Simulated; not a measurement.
# PdSm, PBEsol with spin-orbit coupling: a self-consistent calculation at fixed positions

Program: an electronic-structure code (development build), plane waves with its own PAW datasets. The cell is a known structure type with other elements put in, at an estimated volume. It was generated, and needn't be a real material.

## Input

Lengths are in Å, energies in eV and positions fractional. Keys for the starting density, mixing and convergence are left out.

```yaml
crystal:
  lattice:
    - [3.56573528, 0.0, 0.0]
    - [0.0, 3.56573528, 0.0]
    - [0.0, 0.0, 3.56573528]
  atoms:
    - { symbol: Pd, position: [0.5, 0.5, 0.5], spin: 1, spin_axis: [0.0, 0.0, 1.0] }
    - { symbol: Sm, position: [0.0, 0.0, 0.0], spin: -5, spin_axis: [0.0, 0.0, 1.0] }
kpoints:
  mp_grid: { grid: [5, 5, 5], shift: [0.0, 0.0, 0.0] }
magnetization:
  noncollinear: true
  spin_orbit: true
scf:
  occupations: { method: cold, width: 0.1074 }
hamiltonian:
  pseudopotentials: { kind: paw_fr }
  xc: pbesol
basis:
  ecutwfc: 420
```

## Result

- Free energy: -15063.1056 eV per cell, -7531.5528 eV per atom (its zero depends on the PAW datasets)
- Energy extrapolated to zero smearing: -15063.1050 eV per cell
- Valence electrons: 34
- k-points at the start of the run: 18
- Spin: spinor wavefunctions
- Total spin moment of the cell: about (0.0, 0.0, -5.9) μB

Electrons near each atom are the smooth valence density's integral over a sphere (radii in Å: Pd 1.40, Sm 1.40). The spheres may overlap, only waves up to 11 Å⁻¹ are summed, and the values aren't ionic charges. The spin moments are the program's own, under a smooth weight round each atom that overlaps its neighbours', so an atom can show some of a neighbour's spin and they needn't add up to the total.

| Atom | Electrons | Spin moment (x, y, z), μB |
|---|---|---|
| Pd 1 | 17.26 | 0.00, 0.00, -0.01 |
| Sm 2 | 13.78 | 0.00, 0.00, -5.25 |

Long-wave Fourier components of the smooth valence density, as the integral over the cell of the density times exp(-iG·r), in electrons:

| h k l | d, Å | Re | Im |
|---|---|---|---|
| 0 0 1 | 3.566 | -3.06 | 0.00 |
| 0 1 0 | 3.566 | -3.05 | 0.00 |
| 1 0 0 | 3.566 | -3.05 | 0.00 |
| 0 1 1 | 2.521 | 17.1 | 0.00 |
| 0 1 -1 | 2.521 | 17.1 | 0.00 |
| 1 0 1 | 2.521 | 17.1 | 0.00 |
| 1 0 -1 | 2.521 | 17.1 | 0.00 |
| 1 1 0 | 2.521 | 17.1 | 0.00 |
| 1 -1 0 | 2.521 | 17.1 | 0.00 |
| 1 1 1 | 2.059 | -2.16 | 0.00 |
| 1 1 -1 | 2.059 | -2.16 | 0.00 |
| 1 -1 1 | 2.059 | -2.16 | 0.00 |
| 1 -1 -1 | 2.059 | -2.16 | 0.00 |
| 0 0 2 | 1.783 | 10.2 | 0.00 |

This state isn't known to be the ground state. An open f shell has many self-consistent states, and a run often ends in a higher one.
